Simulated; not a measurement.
# Te2Tb2K2, r2SCAN: a self-consistent calculation at fixed positions

Program: an electronic-structure code (development build), plane waves with its own PAW datasets. The cell is a known structure type with other elements put in, at an estimated volume. It was generated, and needn't be a real material.

## Input

Lengths are in Å, energies in eV and positions fractional. Keys for the starting density, mixing and convergence are left out.

```yaml
crystal:
  lattice:
    - [5.10702438, 0.0, 0.0]
    - [0.0, 5.10702438, 0.0]
    - [0.0, 0.0, 8.1444316]
  atoms:
    - { symbol: Te, position: [0.25, 0.25, 0.2056] }
    - { symbol: Te, position: [0.75, 0.75, 0.7944] }
    - { symbol: Tb, position: [0.75, 0.25, 0.0] }
    - { symbol: Tb, position: [0.25, 0.75, 0.0] }
    - { symbol: K, position: [0.25, 0.25, 0.67] }
    - { symbol: K, position: [0.75, 0.75, 0.33] }
kpoints:
  mp_grid: { grid: [4, 4, 3], shift: [0.0, 0.0, 0.5] }
magnetization:
  spin_polarized: false
scf:
  occupations: { method: cold, width: 0.2249 }
hamiltonian:
  pseudopotentials: { kind: paw }
  xc: r2scan
basis:
  ecutwfc: 500
```

## Result

- Free energy: -36982.1418 eV per cell, -6163.6903 eV per atom (its zero depends on the PAW datasets)
- Energy extrapolated to zero smearing: -36982.0957 eV per cell
- Valence electrons: 88
- k-points at the start of the run: 26 (the crystal's symmetry wasn't imposed)
- Spin: not polarised

Electrons near each atom are the smooth valence density's integral over a sphere (radii in Å: Te 1.40, Tb 1.40, K 1.40). The spheres may overlap, only waves up to 11 Å⁻¹ are summed, and the values aren't ionic charges.

| Atom | Electrons |
|---|---|
| Te 1 | 14.26 |
| Te 2 | 14.26 |
| Tb 3 | 16.93 |
| Tb 4 | 16.93 |
| K 5 | 7.85 |
| K 6 | 7.85 |

Long-wave Fourier components of the smooth valence density, as its integral over the cell times exp(-iG·r), in electrons:

| h k l | d, Å | Re | Im |
|---|---|---|---|
| 0 0 1 | 8.144 | 35.4 | 0.00 |
| 0 1 1 | 4.327 | -12.0 | 0.00 |
| 0 1 -1 | 4.327 | 12.0 | 0.00 |
| 1 0 1 | 4.327 | -12.0 | 0.00 |
| 1 0 -1 | 4.327 | 12.0 | 0.00 |
| 0 0 2 | 4.072 | 1.55 | 0.00 |
| 1 1 0 | 3.611 | -7.32 | 0.00 |
| 1 -1 0 | 3.611 | 7.31 | 0.00 |
| 1 1 1 | 3.301 | 24.5 | 0.00 |
| 1 1 -1 | 3.301 | 24.5 | 0.00 |
| 1 -1 1 | 3.301 | -24.5 | 0.00 |
| 1 -1 -1 | 3.301 | -24.6 | 0.00 |
| 0 1 2 | 3.184 | -19.3 | 0.00 |
| 0 1 -2 | 3.184 | 19.3 | 0.00 |

This state isn't known to be the ground state.
